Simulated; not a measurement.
# O6CuRu2V, PBE +U: a self-consistent calculation at fixed positions

Program: an electronic-structure code (development build), plane waves with its own PAW datasets. The cell is a known structure type with other elements put in, at an estimated volume. It was generated, and needn't be a real material.

## Input

Lengths are in Å, energies in eV and positions fractional. Keys for the starting density, mixing and convergence are left out.

```yaml
crystal:
  lattice:
    - [0.0, 3.55589996, 3.55589996]
    - [3.55589996, 0.0, 3.55589996]
    - [3.55589996, 3.55589996, 0.0]
  atoms:
    - { symbol: O, position: [0.75, 0.25, 0.25], spin: 0.0 }
    - { symbol: O, position: [0.25, 0.75, 0.25], spin: 0.0 }
    - { symbol: O, position: [0.25, 0.75, 0.75], spin: 0.0 }
    - { symbol: O, position: [0.75, 0.25, 0.75], spin: 0.0 }
    - { symbol: O, position: [0.25, 0.25, 0.75], spin: 0.0 }
    - { symbol: O, position: [0.75, 0.75, 0.25], spin: 0.0 }
    - { symbol: Cu, position: [0.5, 0.5, 0.5], spin: 1.0 }
    - { symbol: Ru, position: [0.25, 0.25, 0.25], spin: -2.0 }
    - { symbol: Ru, position: [0.75, 0.75, 0.75], spin: -2.0 }
    - { symbol: V, position: [0.0, 0.0, 0.0], spin: 2.0 }
kpoints:
  mp_grid: { grid: [5, 5, 5], shift: [0.0, 0.0, 0.0] }
magnetization:
  spin_polarized: true
scf:
  occupations: { method: fermi_dirac }
hamiltonian:
  pseudopotentials: { kind: paw }
  xc: pbe
  hubbard:
    projectors: all-electron-ortho-atomic
    sites:
      - { species: Cu, l: d, u_eff: 3.05 }
      - { species: Ru, l: d, u_eff: 3.64 }
      - { species: V, l: d, u_eff: 5.87 }
basis:
  ecutwfc: 420
```

## Result

- Free energy: -24674.8453 eV per cell, -2467.4845 eV per atom (its zero depends on the PAW datasets)
- Energy extrapolated to zero smearing: -24674.8231 eV per cell
- Valence electrons: 100
- k-points at the start of the run: 63 (the crystal's symmetry wasn't imposed)
- Spin: collinear
- Total spin moment of the cell: about -9.9 μB

Electrons near each atom are the smooth valence density's integral over a sphere (radii in Å: O 0.95, Cu 1.40, Ru 1.40, V 1.40). The spheres may overlap, only waves up to 11 Å⁻¹ are summed, and the values aren't ionic charges. The spin moments are the program's own, from other spheres that don't overlap.

| Atom | Electrons | Spin moment, μB |
|---|---|---|
| O 1 | 5.85 | -0.24 |
| O 2 | 5.85 | -0.24 |
| O 3 | 5.85 | -0.24 |
| O 4 | 5.85 | -0.24 |
| O 5 | 5.85 | -0.24 |
| O 6 | 5.85 | -0.24 |
| Cu 7 | 21.73 | -0.96 |
| Ru 8 | 14.48 | -3.15 |
| Ru 9 | 14.48 | -3.15 |
| V 10 | 15.27 | -0.14 |

Long-wave Fourier components of the smooth valence density, as its integral over the cell times exp(-iG·r), in electrons:

| h k l | d, Å | Re | Im |
|---|---|---|---|
| 0 0 1 | 4.106 | -6.28 | 0.00 |
| 0 1 0 | 4.106 | -6.28 | 0.00 |
| 1 0 0 | 4.106 | -6.28 | 0.00 |
| 1 1 1 | 4.106 | -6.29 | 0.00 |
| 0 1 1 | 3.556 | 12.5 | 0.00 |
| 1 0 1 | 3.556 | 12.4 | 0.00 |
| 1 1 0 | 3.556 | 12.4 | 0.00 |
| 0 1 -1 | 2.514 | 28.4 | 0.00 |
| 1 0 -1 | 2.514 | 28.3 | 0.00 |
| 1 1 2 | 2.514 | 28.3 | 0.00 |
| 1 2 1 | 2.514 | 28.3 | 0.00 |
| 1 -1 0 | 2.514 | 28.3 | 0.00 |
| 2 1 1 | 2.514 | 28.4 | 0.00 |
| 0 1 2 | 2.144 | -5.87 | 0.00 |

This state isn't known to be the ground state.
